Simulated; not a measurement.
# Bi2In4S8, r2SCAN: a self-consistent calculation at fixed positions

Program: an electronic-structure code (development build), plane waves with its own PAW datasets. The cell is a known structure type with other elements put in, at an estimated volume. It was generated, and needn't be a real material.

## Input

Lengths are in Å, energies in eV and positions fractional. Keys for the starting density, mixing and convergence are left out.

```yaml
crystal:
  lattice:
    - [0.0, 5.395981, 5.395981]
    - [5.395981, 0.0, 5.395981]
    - [5.395981, 5.395981, 0.0]
  atoms:
    - { symbol: Bi, position: [0.0, 0.0, 0.0] }
    - { symbol: Bi, position: [0.25, 0.25, 0.25] }
    - { symbol: In, position: [0.625, 0.625, 0.625] }
    - { symbol: In, position: [0.125, 0.625, 0.625] }
    - { symbol: In, position: [0.625, 0.625, 0.125] }
    - { symbol: In, position: [0.625, 0.125, 0.625] }
    - { symbol: S, position: [0.388, 0.388, 0.388] }
    - { symbol: S, position: [0.414, 0.862, 0.862] }
    - { symbol: S, position: [0.388, 0.388, 0.836] }
    - { symbol: S, position: [0.862, 0.414, 0.862] }
    - { symbol: S, position: [0.836, 0.388, 0.388] }
    - { symbol: S, position: [0.862, 0.862, 0.862] }
    - { symbol: S, position: [0.388, 0.836, 0.388] }
    - { symbol: S, position: [0.862, 0.862, 0.414] }
kpoints:
  mp_grid: { grid: [3, 3, 3], shift: [0.0, 0.0, 0.0] }
magnetization:
  spin_polarized: false
scf:
  occupations: { method: gaussian, width: 0.0128 }
  lower_state_search: "off"
hamiltonian:
  pseudopotentials: { kind: paw }
  xc: r2scan
basis:
  ecutwfc: 500
```

## Result

- Free energy: -54521.2685 eV per cell, -3894.3763 eV per atom (its zero depends on the PAW datasets)
- Energy extrapolated to zero smearing: -54521.2665 eV per cell
- Valence electrons: 130
- k-points at the start of the run: 4
- Spin: not polarised

Electrons near each atom are the smooth valence density's integral over a sphere (radii in Å: Bi 1.40, In 1.40, S 1.32). The spheres may overlap, only waves up to 11 Å⁻¹ are summed, and the values aren't ionic charges.

| Atom | Electrons |
|---|---|
| Bi 1 | 12.82 |
| Bi 2 | 12.82 |
| In 3 | 11.53 |
| In 4 | 11.53 |
| In 5 | 11.53 |
| In 6 | 11.53 |
| S 7 | 5.48 |
| S 8 | 5.48 |
| S 9 | 5.48 |
| S 10 | 5.48 |
| S 11 | 5.48 |
| S 12 | 5.48 |
| S 13 | 5.48 |
| S 14 | 5.48 |

Long-wave Fourier components of the smooth valence density, as its integral over the cell times exp(-iG·r), in electrons:

| h k l | d, Å | Re | Im |
|---|---|---|---|
| 1 1 1 | 6.231 | -6.64 | -6.64 |
| 0 0 1 | 6.231 | -6.64 | 6.64 |
| 0 1 0 | 6.231 | -6.64 | 6.64 |
| 1 0 0 | 6.231 | -6.64 | 6.64 |
| 1 2 1 | 3.816 | 20.2 | 0.00 |
| 2 1 1 | 3.816 | 20.2 | 0.00 |
| 0 1 -1 | 3.816 | 20.2 | 0.00 |
| 1 0 -1 | 3.816 | 20.2 | 0.00 |
| 1 1 2 | 3.816 | 20.2 | 0.00 |
| 1 -1 0 | 3.816 | 20.2 | 0.00 |
| 0 1 2 | 3.254 | 19.2 | 19.2 |
| 0 2 1 | 3.254 | 19.2 | 19.2 |
| 1 0 2 | 3.254 | 19.2 | 19.2 |
| 1 2 2 | 3.254 | 19.2 | -19.2 |

This state isn't known to be the ground state.
